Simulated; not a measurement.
# Dy2P2, PBEsol with spin-orbit coupling: a self-consistent calculation at fixed positions

Program: an electronic-structure code (development build), plane waves with its own PAW datasets. The cell is a known structure type with other elements put in, at an estimated volume. It was generated, and needn't be a real material.

## Input

Lengths are in Å, energies in eV and positions fractional. Keys for the starting density, mixing and convergence are left out.

```yaml
crystal:
  lattice:
    - [2.901991, 5.803982, 2.901991]
    - [2.901991, 0.0, 2.901991]
    - [-2.901991, 0.0, 2.901991]
  atoms:
    - { symbol: Dy, position: [0.0, 0.0, 0.0], spin: 5, spin_axis: [-0.70711, 0.0, 0.70711] }
    - { symbol: Dy, position: [0.5, 0.0, 0.5], spin: -5, spin_axis: [-0.70711, 0.0, 0.70711] }
    - { symbol: P, position: [0.0, 0.5, 0.5] }
    - { symbol: P, position: [0.5, 0.5, 0.0] }
kpoints:
  mp_grid: { grid: [3, 5, 5], shift: [0.0, 0.5, 0.0] }
magnetization:
  noncollinear: true
  spin_orbit: true
scf:
  occupations: { method: fermi_dirac }
hamiltonian:
  pseudopotentials: { kind: paw_fr }
  xc: pbesol
basis:
  ecutwfc: 420
```

## Result

- Free energy: -22502.5147 eV per cell, -5625.6287 eV per atom (its zero depends on the PAW datasets)
- Energy extrapolated to zero smearing: -22502.3369 eV per cell
- Valence electrons: 50
- k-points at the start of the run: 24
- Spin: spinor wavefunctions
- Total spin moment of the cell: about (0.0, 0.0, 0.0) μB

Electrons near each atom are the smooth valence density's integral over a sphere (radii in Å: Dy 1.40, P 1.39). The spheres may overlap, only waves up to 11 Å⁻¹ are summed, and the values aren't ionic charges. The spin moments are the program's own, under a smooth weight round each atom that overlaps its neighbours', so an atom can show some of a neighbour's spin and they needn't add up to the total.

| Atom | Electrons | Spin moment (x, y, z), μB |
|---|---|---|
| Dy 1 | 17.70 | -3.21, 0.00, 3.21 |
| Dy 2 | 17.70 | 3.21, 0.00, -3.21 |
| P 3 | 4.48 | -0.01, 0.00, 0.01 |
| P 4 | 4.48 | 0.01, 0.00, -0.01 |

Long-wave Fourier components of the smooth valence density, as its integral over the cell times exp(-iG·r), in electrons:

| h k l | d, Å | Re | Im |
|---|---|---|---|
| 2 1 0 | 3.351 | 22.4 | 0.00 |
| 0 1 0 | 3.351 | 22.4 | 0.00 |
| 1 0 1 | 3.351 | 22.4 | 0.00 |
| 1 0 -1 | 3.351 | 22.4 | 0.00 |
| 1 1 1 | 2.902 | 27.8 | 0.00 |
| 1 1 -1 | 2.902 | 27.8 | 0.00 |
| 2 0 0 | 2.902 | 27.8 | 0.00 |
| 0 0 2 | 2.052 | 18.4 | 0.00 |
| 1 -1 1 | 2.052 | 18.4 | 0.00 |
| 1 -1 -1 | 2.052 | 18.4 | 0.00 |
| 2 2 0 | 2.052 | 18.4 | 0.00 |
| 3 1 1 | 2.052 | 18.4 | 0.00 |
| 3 1 -1 | 2.052 | 18.4 | 0.00 |
| 0 1 2 | 1.750 | 14.4 | 0.00 |

A later search on this cell and these settings reached a lower state, so the state above isn't the ground state. An open f shell has many self-consistent states, and a run often ends in a higher one.
